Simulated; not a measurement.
# KO2Cr, revPBE with spin-orbit coupling: a self-consistent calculation at fixed positions

Program: an electronic-structure code (development build), plane waves with its own PAW datasets. The cell matches entry 1534559 of the Crystallography Open Database, at 1.022 times its volume per atom.

## Input

Lengths are in Å, energies in eV and positions fractional. Keys for the starting density, mixing and convergence are left out.

```yaml
crystal:
  lattice:
    - [3.066337, 0.0, 0.0]
    - [-1.533169, 2.655537, 0.0]
    - [-1.533169, 0.885179, 6.007362]
  atoms:
    - { symbol: K, position: [0.0, 0.0, 0.0] }
    - { symbol: O, position: [0.2241, 0.7759, 0.6723] }
    - { symbol: O, position: [0.7759, 0.2241, 0.3277] }
    - { symbol: Cr, position: [0.5, 0.5, 0.5], spin: 3, spin_axis: [-0.24481, 0.14134, 0.95921] }
kpoints:
  mp_grid: { grid: [7, 7, 3], shift: [0.0, 0.0, 0.0] }
magnetization:
  noncollinear: true
  spin_orbit: true
scf:
  occupations: { method: gaussian, width: 0.0205 }
hamiltonian:
  pseudopotentials: { kind: paw_fr }
  xc: revpbe
basis:
  ecutwfc: 420
```

## Result

- Free energy: -6061.3210 eV per cell, -1515.3302 eV per atom (its zero depends on the PAW datasets)
- Energy extrapolated to zero smearing: -6061.3210 eV per cell
- Valence electrons: 35
- k-points at the start of the run: 74
- Spin: spinor wavefunctions
- Total spin moment of the cell: about (-0.7, 0.4, 2.9) μB

Electrons near each atom are the smooth valence density's integral over a sphere (radii in Å: K 1.40, O 0.95, Cr 1.40). The spheres may overlap, only waves up to 11 Å⁻¹ are summed, and the values aren't ionic charges. The spin moments are the program's own, under a smooth weight round each atom that overlaps its neighbours', so an atom can show some of a neighbour's spin and they needn't add up to the total.

| Atom | Electrons | Spin moment (x, y, z), μB |
|---|---|---|
| K 1 | 7.98 | 0.00, 0.00, 0.00 |
| O 2 | 5.71 | -0.07, 0.04, 0.28 |
| O 3 | 5.71 | -0.07, 0.04, 0.28 |
| Cr 4 | 13.75 | -0.64, 0.37, 2.52 |

Long-wave Fourier components of the smooth valence density, as its integral over the cell times exp(-iG·r), in electrons:

| h k l | d, Å | Re | Im |
|---|---|---|---|
| 0 0 1 | 6.007 | -10.2 | 0.00 |
| 0 0 2 | 3.004 | 9.16 | 0.00 |
| 0 1 0 | 2.627 | -2.73 | 0.00 |
| 1 -1 -1 | 2.627 | -2.73 | 0.00 |
| 1 0 0 | 2.627 | -2.73 | 0.00 |
| 0 1 1 | 2.547 | 4.98 | 0.00 |
| 1 -1 0 | 2.547 | 4.98 | 0.00 |
| 1 0 -1 | 2.547 | 4.98 | 0.00 |
| 0 1 -1 | 2.288 | 17.0 | 0.00 |
| 1 -1 -2 | 2.288 | 17.0 | 0.00 |
| 1 0 1 | 2.288 | 17.0 | 0.00 |
| 0 1 2 | 2.138 | 0.96 | 0.00 |
| 1 -1 1 | 2.138 | 0.96 | 0.00 |
| 1 0 -2 | 2.138 | 0.96 | 0.00 |

This state isn't known to be the ground state.
